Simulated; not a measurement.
# Zr2Au, PBE: a self-consistent calculation at fixed positions

Program: an electronic-structure code (development build), plane waves with its own PAW datasets. The cell matches entry 1510330 of the Crystallography Open Database, at 1.006 times its volume per atom.

## Input

Lengths are in Å, energies in eV and positions fractional. Keys for the starting density, mixing and convergence are left out.

```yaml
crystal:
  lattice:
    - [0.0, 3.278794, 0.0]
    - [3.278794, 0.0, 0.0]
    - [1.639397, 1.639397, -5.761939]
  atoms:
    - { symbol: Zr, position: [0.34, 0.34, 0.32] }
    - { symbol: Zr, position: [0.66, 0.66, 0.68] }
    - { symbol: Au, position: [0.0, 0.0, 0.0] }
kpoints:
  mp_grid: { grid: [6, 6, 3], shift: [0.0, 0.0, 0.0] }
magnetization:
  spin_polarized: false
scf:
  occupations: { method: fermi_dirac }
  lower_state_search: "off"
hamiltonian:
  pseudopotentials: { kind: paw }
  xc: pbe
basis:
  ecutwfc: 420
```

## Result

- Free energy: -21518.3100 eV per cell, -7172.7700 eV per atom (its zero depends on the PAW datasets)
- Energy extrapolated to zero smearing: -21518.2829 eV per cell
- Valence electrons: 43
- k-points at the start of the run: 34
- Spin: not polarised

Electrons near each atom are the smooth valence density's integral over a sphere (radii in Å: Zr 1.40, Au 1.40). The spheres may overlap, only waves up to 11 Å⁻¹ are summed, and the values aren't ionic charges.

| Atom | Electrons |
|---|---|
| Zr 1 | 10.04 |
| Zr 2 | 10.04 |
| Au 3 | 17.98 |

Long-wave Fourier components of the smooth valence density, as its integral over the cell times exp(-iG·r), in electrons:

| h k l | d, Å | Re | Im |
|---|---|---|---|
| 0 0 1 | 5.762 | 8.21 | 0.00 |
| 0 1 0 | 3.154 | 5.57 | 0.00 |
| 0 1 1 | 3.154 | 5.57 | 0.00 |
| 1 0 0 | 3.154 | 5.57 | 0.00 |
| 1 0 1 | 3.154 | 5.57 | 0.00 |
| 0 0 2 | 2.881 | 4.23 | 0.00 |
| 0 1 2 | 2.494 | 18.7 | 0.00 |
| 0 1 -1 | 2.494 | 18.7 | 0.00 |
| 1 0 2 | 2.494 | 18.7 | 0.00 |
| 1 0 -1 | 2.494 | 18.7 | 0.00 |
| 1 1 1 | 2.318 | 17.0 | 0.00 |
| 1 -1 0 | 2.318 | 17.0 | 0.00 |
| 1 1 0 | 2.151 | 4.84 | 0.00 |
| 1 1 2 | 2.151 | 4.84 | 0.00 |

This state isn't known to be the ground state.
